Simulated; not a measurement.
# Ge4S6, r2SCAN: a self-consistent calculation at fixed positions

Program: an electronic-structure code (development build), plane waves with its own PAW datasets. The cell is a known structure type with other elements put in, at an estimated volume. It was generated, and needn't be a real material.

## Input

Lengths are in Å, energies in eV and positions fractional. Keys for the starting density, mixing and convergence are left out.

```yaml
crystal:
  lattice:
    - [6.274996, 0.0, 0.0]
    - [-3.137498, 5.434313, 0.0]
    - [-3.137498, 1.811438, 5.601369]
  atoms:
    - { symbol: Ge, position: [0.355, 0.645, 0.065] }
    - { symbol: Ge, position: [0.145, 0.855, 0.435] }
    - { symbol: Ge, position: [0.645, 0.355, 0.935] }
    - { symbol: Ge, position: [0.855, 0.145, 0.565] }
    - { symbol: S, position: [0.56, 0.75, 0.75] }
    - { symbol: S, position: [0.25, 0.06, 0.75] }
    - { symbol: S, position: [0.94, 0.44, 0.75] }
    - { symbol: S, position: [0.44, 0.25, 0.25] }
    - { symbol: S, position: [0.75, 0.94, 0.25] }
    - { symbol: S, position: [0.06, 0.56, 0.25] }
kpoints:
  mp_grid: { grid: [4, 4, 3], shift: [0.5, 0.5, 0.0] }
magnetization:
  spin_polarized: false
scf:
  occupations: { method: fermi_dirac }
  lower_state_search: "off"
hamiltonian:
  pseudopotentials: { kind: paw }
  xc: r2scan
basis:
  ecutwfc: 500
```

## Result

- Free energy: -22647.2330 eV per cell, -2264.7233 eV per atom (its zero depends on the PAW datasets)
- Energy extrapolated to zero smearing: -22647.1507 eV per cell
- Valence electrons: 92
- k-points at the start of the run: 16
- Spin: not polarised

Electrons near each atom are the smooth valence density's integral over a sphere (radii in Å: Ge 1.40, S 1.32). The spheres may overlap, only waves up to 11 Å⁻¹ are summed, and the values aren't ionic charges.

| Atom | Electrons |
|---|---|
| Ge 1 | 12.86 |
| Ge 2 | 12.86 |
| Ge 3 | 12.86 |
| Ge 4 | 12.86 |
| S 5 | 5.38 |
| S 6 | 5.38 |
| S 7 | 5.38 |
| S 8 | 5.38 |
| S 9 | 5.38 |
| S 10 | 5.38 |

Long-wave Fourier components of the smooth valence density, as its integral over the cell times exp(-iG·r), in electrons:

| h k l | d, Å | Re | Im |
|---|---|---|---|
| 1 -1 0 | 4.563 | -13.6 | 0.00 |
| 1 0 -1 | 4.563 | -13.6 | 0.00 |
| 0 1 1 | 4.563 | -13.6 | 0.00 |
| 1 0 1 | 3.324 | -33.6 | 0.00 |
| 1 -1 -2 | 3.324 | -33.6 | 0.00 |
| 0 1 -1 | 3.324 | -33.6 | 0.00 |
| 1 1 0 | 3.138 | 31.0 | 0.00 |
| 1 -2 -1 | 3.138 | 31.0 | 0.00 |
| 2 -1 -1 | 3.138 | 31.0 | 0.00 |
| 0 0 2 | 2.801 | 11.8 | 0.00 |
| 1 -2 0 | 2.737 | 11.3 | 0.00 |
| 1 -2 -2 | 2.737 | -11.3 | 0.00 |
| 2 -1 0 | 2.737 | -11.3 | 0.00 |
| 2 -1 -2 | 2.737 | 11.3 | 0.00 |

This state isn't known to be the ground state.
